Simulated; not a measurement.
# Ca2Cr4Se8, a composed functional: a self-consistent calculation at fixed positions

Program: an electronic-structure code (development build), plane waves with its own PAW datasets. The cell is a known structure type with other elements put in, at an estimated volume. It was generated, and needn't be a real material.

## Input

Lengths are in Å, energies in eV and positions fractional. Keys for the starting density, mixing and convergence are left out.

```yaml
crystal:
  lattice:
    - [0.0, 5.490785, 5.490785]
    - [5.490785, 0.0, 5.490785]
    - [5.490785, 5.490785, 0.0]
  atoms:
    - { symbol: Ca, position: [0.0, 0.0, 0.0] }
    - { symbol: Ca, position: [0.25, 0.25, 0.25] }
    - { symbol: Cr, position: [0.625, 0.625, 0.625] }
    - { symbol: Cr, position: [0.125, 0.625, 0.625] }
    - { symbol: Cr, position: [0.625, 0.625, 0.125] }
    - { symbol: Cr, position: [0.625, 0.125, 0.625] }
    - { symbol: Se, position: [0.3863, 0.3863, 0.3863] }
    - { symbol: Se, position: [0.4089, 0.8637, 0.8637] }
    - { symbol: Se, position: [0.3863, 0.3863, 0.8411] }
    - { symbol: Se, position: [0.8637, 0.4089, 0.8637] }
    - { symbol: Se, position: [0.8411, 0.3863, 0.3863] }
    - { symbol: Se, position: [0.8637, 0.8637, 0.8637] }
    - { symbol: Se, position: [0.3863, 0.8411, 0.3863] }
    - { symbol: Se, position: [0.8637, 0.8637, 0.4089] }
kpoints:
  mp_grid: { grid: [3, 3, 3], shift: [0.0, 0.0, 0.0] }
magnetization:
  spin_polarized: false
scf:
  occupations: { method: gaussian, width: 0.0597 }
  lower_state_search: "off"
hamiltonian:
  pseudopotentials: { kind: paw }
  xc: { exchange: r2scan, correlation: pbesol }
basis:
  ecutwfc: 500
```

## Result

- Free energy: -61073.5571 eV per cell, -4362.3969 eV per atom (its zero depends on the PAW datasets)
- Energy extrapolated to zero smearing: -61073.5479 eV per cell
- Valence electrons: 204
- k-points at the start of the run: 4
- Spin: not polarised

Electrons near each atom are the smooth valence density's integral over a sphere (radii in Å: Ca 1.40, Cr 1.40, Se 1.40). The spheres may overlap, only waves up to 11 Å⁻¹ are summed, and the values aren't ionic charges.

| Atom | Electrons |
|---|---|
| Ca 1 | 8.71 |
| Ca 2 | 8.71 |
| Cr 3 | 12.99 |
| Cr 4 | 12.99 |
| Cr 5 | 12.99 |
| Cr 6 | 12.99 |
| Se 7 | 15.15 |
| Se 8 | 15.15 |
| Se 9 | 15.15 |
| Se 10 | 15.15 |
| Se 11 | 15.15 |
| Se 12 | 15.15 |
| Se 13 | 15.15 |
| Se 14 | 15.15 |

Long-wave Fourier components of the smooth valence density, as its integral over the cell times exp(-iG·r), in electrons:

| h k l | d, Å | Re | Im |
|---|---|---|---|
| 0 0 1 | 6.340 | -18.1 | 18.1 |
| 0 1 0 | 6.340 | -18.1 | 18.1 |
| 1 0 0 | 6.340 | -18.1 | 18.1 |
| 1 1 1 | 6.340 | -18.1 | -18.1 |
| 1 2 1 | 3.883 | 15.5 | 0.00 |
| 2 1 1 | 3.883 | 15.5 | 0.00 |
| 0 1 -1 | 3.883 | 15.5 | 0.00 |
| 1 0 -1 | 3.883 | 15.5 | 0.00 |
| 1 1 2 | 3.883 | 15.5 | 0.00 |
| 1 -1 0 | 3.883 | 15.5 | 0.00 |
| 0 1 2 | 3.311 | 17.7 | 17.7 |
| 0 2 1 | 3.311 | 17.7 | 17.7 |
| 1 0 2 | 3.311 | 17.7 | 17.7 |
| 1 1 -1 | 3.311 | 17.7 | -17.7 |

This state isn't known to be the ground state.
